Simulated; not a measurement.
# Ca3In2, PBE: a self-consistent calculation at fixed positions

Program: an electronic-structure code (development build), plane waves with its own PAW datasets. The cell is a known structure type with other elements put in, then strained and with its atoms displaced. It was generated, and needn't be a real material.

## Input

Lengths are in Å, energies in eV and positions fractional. Keys for the starting density, mixing and convergence are left out.

```yaml
crystal:
  lattice:
    - [5.403019, 0.007265, -0.00274]
    - [-2.695218, 4.672808, 0.002903]
    - [-2.702247, 1.557013, 5.590952]
  atoms:
    - { symbol: Ca, position: [0.028023, 0.028603, 0.982642] }
    - { symbol: Ca, position: [0.443832, 0.628139, 0.227614] }
    - { symbol: Ca, position: [0.557964, 0.417504, 0.763088] }
    - { symbol: In, position: [0.791635, 0.160809, 0.414735] }
    - { symbol: In, position: [0.201255, 0.776149, 0.617804] }
kpoints:
  mp_grid: { grid: [4, 4, 3], shift: [0.5, 0.5, 0.5] }
magnetization:
  spin_polarized: false
scf:
  occupations: { method: methfessel_paxton, width: 0.0142 }
  lower_state_search: "off"
hamiltonian:
  pseudopotentials: { kind: paw }
  xc: pbe
basis:
  ecutwfc: 420
```

## Result

- Free energy: -16646.6741 eV per cell, -3329.3348 eV per atom (its zero depends on the PAW datasets)
- Energy extrapolated to zero smearing: -16646.6741 eV per cell
- Valence electrons: 56
- k-points at the start of the run: 24
- Spin: not polarised

Electrons near each atom are the smooth valence density's integral over a sphere (radii in Å: Ca 1.40, In 1.40). The spheres may overlap, only waves up to 11 Å⁻¹ are summed, and the values aren't ionic charges.

| Atom | Electrons |
|---|---|
| Ca 1 | 8.47 |
| Ca 2 | 8.51 |
| Ca 3 | 8.53 |
| In 4 | 11.46 |
| In 5 | 11.46 |

Long-wave Fourier components of the smooth valence density, as its integral over the cell times exp(-iG·r), in electrons:

| h k l | d, Å | Re | Im |
|---|---|---|---|
| 0 0 1 | 5.589 | -7.58 | 2.73 |
| 1 0 0 | 4.511 | -0.96 | -1.07 |
| 0 1 0 | 4.504 | 2.72 | 1.75 |
| 1 -1 -1 | 4.503 | 1.42 | -2.47 |
| 1 0 -1 | 4.090 | -5.03 | -3.95 |
| 0 1 1 | 4.085 | -1.83 | -2.89 |
| 1 -1 0 | 4.080 | -0.89 | 3.71 |
| 1 0 1 | 3.123 | 5.92 | -0.92 |
| 1 -1 -2 | 3.122 | 2.95 | -1.68 |
| 0 1 -1 | 3.120 | 1.67 | 1.00 |
| 0 0 2 | 2.795 | -1.17 | -0.32 |
| 1 0 -2 | 2.727 | 28.2 | 0.47 |
| 0 1 2 | 2.726 | 28.0 | -0.67 |
| 1 -1 1 | 2.723 | 27.3 | -1.66 |

This state isn't known to be the ground state.
